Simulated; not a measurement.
# Rb2Cl6V2Br, a composed functional: a self-consistent calculation at fixed positions

Program: an electronic-structure code (development build), plane waves with its own PAW datasets. The cell is a crystal's, with a point defect. It was generated, and needn't be a real material.

## Input

Lengths are in Å, energies in eV and positions fractional. Keys for the starting density, mixing and convergence are left out.

```yaml
crystal:
  lattice:
    - [7.600657, 0.024683, -0.063956]
    - [-3.778952, 6.264028, -0.027451]
    - [-0.054286, -0.058247, 6.144441]
  atoms:
    - { symbol: Rb, position: [0.329719, 0.666019, 0.756009] }
    - { symbol: Rb, position: [0.666722, 0.340852, 0.269382] }
    - { symbol: Cl, position: [0.156995, 0.314362, 0.267134] }
    - { symbol: Cl, position: [0.845048, 0.167264, 0.76144] }
    - { symbol: Cl, position: [0.67842, 0.835453, 0.251988] }
    - { symbol: Cl, position: [0.827096, 0.675078, 0.753842] }
    - { symbol: Cl, position: [0.175219, 0.844608, 0.256241] }
    - { symbol: Cl, position: [0.326833, 0.164944, 0.744942] }
    - { symbol: V, position: [0.99373, 0.995544, 0.996838] }
    - { symbol: V, position: [0.000283, 0.998101, 0.508933] }
    - { symbol: Br, position: [0.398922, 0.761915, 0.263152] }
kpoints:
  mp_grid: { grid: [3, 3, 3], shift: [0.5, 0.0, 0.5] }
magnetization:
  spin_polarized: false
scf:
  occupations: { method: gaussian, width: 0.0154 }
  lower_state_search: "off"
hamiltonian:
  pseudopotentials: { kind: paw }
  xc:
    exchange: { pbe: { weight: 1.0, kappa: 1.015, mu: 0.1659 } }
    correlation: pbe
basis:
  ecutwfc: 420
```

## Result

- Free energy: -21440.5667 eV per cell, -1949.1424 eV per atom (its zero depends on the PAW datasets)
- Energy extrapolated to zero smearing: -21440.5651 eV per cell
- Valence electrons: 93
- k-points at the start of the run: 14
- Spin: not polarised

Electrons near each atom are the smooth valence density's integral over a sphere (radii in Å: Rb 1.40, Cl 1.28, V 1.40, Br 1.40). The spheres may overlap, only waves up to 11 Å⁻¹ are summed, and the values aren't ionic charges.

| Atom | Electrons |
|---|---|
| Rb 1 | 7.46 |
| Rb 2 | 7.43 |
| Cl 3 | 6.25 |
| Cl 4 | 6.21 |
| Cl 5 | 6.68 |
| Cl 6 | 6.23 |
| Cl 7 | 6.47 |
| Cl 8 | 6.21 |
| V 9 | 11.87 |
| V 10 | 11.89 |
| Br 11 | 7.04 |

Long-wave Fourier components of the smooth valence density, as its integral over the cell times exp(-iG·r), in electrons:

| h k l | d, Å | Re | Im |
|---|---|---|---|
| 1 0 0 | 6.519 | 18.4 | -3.08 |
| 1 -1 0 | 6.482 | 20.2 | 4.19 |
| 0 1 0 | 6.275 | 23.3 | 5.69 |
| 0 0 1 | 6.143 | -1.62 | -4.43 |
| 1 0 -1 | 4.527 | 1.42 | -3.53 |
| 1 -1 -1 | 4.470 | -1.06 | -2.82 |
| 1 -1 1 | 4.448 | 1.15 | 4.51 |
| 0 1 -1 | 4.432 | -2.22 | 0.81 |
| 1 0 1 | 4.417 | -0.30 | 5.42 |
| 0 1 1 | 4.349 | 2.91 | 0.84 |
| 2 -1 0 | 3.800 | 24.8 | 1.67 |
| 1 1 0 | 3.675 | 22.3 | -4.06 |
| 1 -2 0 | 3.655 | 22.9 | 2.74 |
| 2 0 0 | 3.260 | 1.71 | 4.17 |

This state isn't known to be the ground state.
